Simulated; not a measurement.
# Cu2F4, PBE +U: a self-consistent calculation at fixed positions

Program: an electronic-structure code (development build), plane waves with its own PAW datasets. The cell is strained, with displaced atoms. It was generated, and needn't be a real material.

## Input

Lengths are in Å, energies in eV and positions fractional. Keys for the starting density, mixing and convergence are left out.

```yaml
crystal:
  lattice:
    - [3.496636, -0.087846, 0.097316]
    - [-0.121296, 4.418153, 0.153029]
    - [0.704102, 0.139463, 4.634469]
  atoms:
    - { symbol: Cu, position: [0.983591, 0.982134, 0.012885], spin: 1.0 }
    - { symbol: Cu, position: [0.407202, 0.507703, 0.467272], spin: 1.0 }
    - { symbol: F, position: [0.936372, 0.330268, 0.33557], spin: 0.0 }
    - { symbol: F, position: [0.586343, 0.781368, 0.217014], spin: 0.0 }
    - { symbol: F, position: [0.00204, 0.711755, 0.715233], spin: 0.0 }
    - { symbol: F, position: [0.456058, 0.148827, 0.783279], spin: 0.0 }
kpoints:
  mp_grid: { grid: [5, 4, 4], shift: [0.0, 0.0, 0.0] }
magnetization:
  spin_polarized: true
scf:
  occupations: { method: cold, width: 0.2936 }
hamiltonian:
  pseudopotentials: { kind: paw }
  xc: pbe
  hubbard:
    projectors: all-electron-ortho-atomic
    sites: [{ species: Cu, l: d, u_eff: 2.15 }]
basis:
  ecutwfc: 420
```

## Result

- Free energy: -16479.4701 eV per cell, -2746.5784 eV per atom (its zero depends on the PAW datasets)
- Energy extrapolated to zero smearing: -16479.4701 eV per cell
- Valence electrons: 66
- k-points at the start of the run: 42
- Spin: collinear
- Total spin moment of the cell: about 0.0 μB

Electrons near each atom are the smooth valence density's integral over a sphere (radii in Å: Cu 1.40, F 0.96). The spheres may overlap, only waves up to 11 Å⁻¹ are summed, and the values aren't ionic charges. The spin moments are the program's own, from other spheres that don't overlap.

| Atom | Electrons | Spin moment, μB |
|---|---|---|
| Cu 1 | 19.22 | 0.64 |
| Cu 2 | 19.38 | -0.65 |
| F 3 | 6.70 | -0.01 |
| F 4 | 6.93 | -0.02 |
| F 5 | 6.71 | 0.04 |
| F 6 | 6.69 | 0.03 |

Long-wave Fourier components of the smooth valence density, as its integral over the cell times exp(-iG·r), in electrons:

| h k l | d, Å | Re | Im |
|---|---|---|---|
| 0 0 1 | 4.604 | -1.72 | -3.87 |
| 0 1 0 | 4.406 | 0.34 | 4.31 |
| 1 0 0 | 3.437 | 3.04 | -3.16 |
| 0 1 1 | 3.301 | 32.5 | 7.64 |
| 0 1 -1 | 3.077 | 30.6 | -2.57 |
| 1 0 1 | 3.029 | 24.9 | 10.1 |
| 1 -1 0 | 2.797 | 19.6 | 6.28 |
| 1 1 0 | 2.631 | 15.8 | 9.03 |
| 1 0 -1 | 2.543 | 14.7 | 6.20 |
| 1 -1 1 | 2.507 | 22.7 | -12.7 |
| 1 1 1 | 2.485 | -12.8 | -6.89 |
| 0 0 2 | 2.302 | 9.28 | 5.10 |
| 1 -1 -1 | 2.289 | -11.9 | -3.68 |
| 0 2 0 | 2.203 | 12.5 | 0.73 |

This state isn't known to be the ground state.
